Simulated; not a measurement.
# Ba2As2F2Zn2, r2SCAN: a self-consistent calculation at fixed positions

Program: an electronic-structure code (development build), plane waves with its own PAW datasets. The cell is a crystal's, with a point defect. It was generated, and needn't be a real material.

## Input

Lengths are in Å, energies in eV and positions fractional. Keys for the starting density, mixing and convergence are left out.

```yaml
crystal:
  lattice:
    - [4.344367, 0.017213, 0.017771]
    - [0.017213, 4.321684, -0.013895]
    - [0.039155, -0.030615, 9.532823]
  atoms:
    - { symbol: Ba, position: [0.765342, 0.790364, 0.358372] }
    - { symbol: Ba, position: [0.265463, 0.241644, 0.657259] }
    - { symbol: As, position: [0.24916, 0.745364, 0.503478] }
    - { symbol: F, position: [0.778913, 0.277234, 0.486666] }
    - { symbol: Zn, position: [0.261093, 0.751681, 0.992465] }
    - { symbol: Zn, position: [0.7784, 0.225538, 0.993111] }
    - { symbol: As, position: [0.257101, 0.248446, 0.183701] }
    - { symbol: F, position: [0.792775, 0.741329, 0.833147] }
kpoints:
  mp_grid: { grid: [4, 4, 2], shift: [0.0, 0.5, 0.0] }
magnetization:
  spin_polarized: false
scf:
  occupations: { method: fermi_dirac }
  lower_state_search: "off"
hamiltonian:
  pseudopotentials: { kind: paw }
  xc: r2scan
basis:
  ecutwfc: 500
```

## Result

- Free energy: -29929.7486 eV per cell, -3741.2186 eV per atom (its zero depends on the PAW datasets)
- Energy extrapolated to zero smearing: -29929.6832 eV per cell
- Valence electrons: 88
- k-points at the start of the run: 16
- Spin: not polarised

Electrons near each atom are the smooth valence density's integral over a sphere (radii in Å: Ba 1.40, As 1.40, F 0.96, Zn 1.40). The spheres may overlap, only waves up to 11 Å⁻¹ are summed, and the values aren't ionic charges.

| Atom | Electrons |
|---|---|
| Ba 1 | 7.65 |
| Ba 2 | 7.55 |
| As 3 | 14.62 |
| F 4 | 6.75 |
| Zn 5 | 10.86 |
| Zn 6 | 10.88 |
| As 7 | 13.80 |
| F 8 | 6.62 |

Long-wave Fourier components of the smooth valence density, as the integral over the cell of the density times exp(-iG·r), in electrons:

| h k l | d, Å | Re | Im |
|---|---|---|---|
| 0 0 1 | 9.532 | 0.41 | -5.91 |
| 0 0 2 | 4.766 | 24.0 | -1.08 |
| 1 0 0 | 4.344 | 3.39 | -12.4 |
| 0 1 0 | 4.322 | 1.71 | 0.33 |
| 1 0 1 | 3.965 | -6.32 | 4.57 |
| 0 1 -1 | 3.946 | 10.6 | -6.76 |
| 1 0 -1 | 3.941 | 7.19 | 2.45 |
| 0 1 1 | 3.926 | -6.89 | -8.85 |
| 1 0 2 | 3.224 | -19.6 | 2.36 |
| 0 1 -2 | 3.212 | 18.5 | 9.51 |
| 1 0 -2 | 3.198 | 22.7 | -2.85 |
| 0 1 2 | 3.191 | -18.5 | 10.3 |
| 0 0 3 | 3.178 | -7.26 | 3.72 |
| 1 1 0 | 3.076 | 9.90 | 0.44 |

This state isn't known to be the ground state.
